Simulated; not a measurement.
# NiAl, revPBE with spin-orbit coupling: a self-consistent calculation at fixed positions

Program: an electronic-structure code (development build), plane waves with its own PAW datasets. The cell is a known structure type with other elements put in, at an estimated volume. It was generated, and needn't be a real material.

## Input

Lengths are in Å, energies in eV and positions fractional. Keys for the starting density, mixing and convergence are left out.

```yaml
crystal:
  lattice:
    - [2.8926, 0.0, 0.0]
    - [0.0, 2.8926, 0.0]
    - [0.0, 0.0, 2.8926]
  atoms:
    - { symbol: Ni, position: [0.5, 0.5, 0.5], spin: 2, spin_axis: [0.0, 0.0, 1.0] }
    - { symbol: Al, position: [0.0, 0.0, 0.0] }
kpoints:
  mp_grid: { grid: [6, 6, 6], shift: [0.5, 0.5, 0.5] }
magnetization:
  noncollinear: true
  spin_orbit: true
scf:
  occupations: { method: fermi_dirac }
hamiltonian:
  pseudopotentials: { kind: paw_fr }
  xc: revpbe
basis:
  ecutwfc: 420
```

## Result

- Free energy: -6384.5240 eV per cell, -3192.2620 eV per atom (its zero depends on the PAW datasets)
- Energy extrapolated to zero smearing: -6384.5081 eV per cell
- Valence electrons: 21
- k-points at the start of the run: 18
- Spin: spinor wavefunctions, with every site's spin moment under 0.01 μB

Electrons near each atom are the smooth valence density's integral over a sphere (radii in Å: Ni 1.38, Al 1.40). The spheres may overlap, only waves up to 11 Å⁻¹ are summed, and the values aren't ionic charges.

| Atom | Electrons |
|---|---|
| Ni 1 | 17.87 |
| Al 2 | 2.46 |

Long-wave Fourier components of the smooth valence density, as its integral over the cell times exp(-iG·r), in electrons:

| h k l | d, Å | Re | Im |
|---|---|---|---|
| 0 0 1 | 2.893 | -13.0 | 0.00 |
| 0 1 0 | 2.893 | -13.0 | 0.00 |
| 1 0 0 | 2.893 | -13.0 | 0.00 |
| 0 1 1 | 2.045 | 10.5 | 0.00 |
| 0 1 -1 | 2.045 | 10.5 | 0.00 |
| 1 0 1 | 2.045 | 10.5 | 0.00 |
| 1 0 -1 | 2.045 | 10.5 | 0.00 |
| 1 1 0 | 2.045 | 10.5 | 0.00 |
| 1 -1 0 | 2.045 | 10.5 | 0.00 |
| 1 1 1 | 1.670 | -8.99 | 0.00 |
| 1 1 -1 | 1.670 | -8.99 | 0.00 |
| 1 -1 1 | 1.670 | -8.99 | 0.00 |
| 1 -1 -1 | 1.670 | -8.99 | 0.00 |
| 0 0 2 | 1.446 | 7.37 | 0.00 |

This state isn't known to be the ground state.
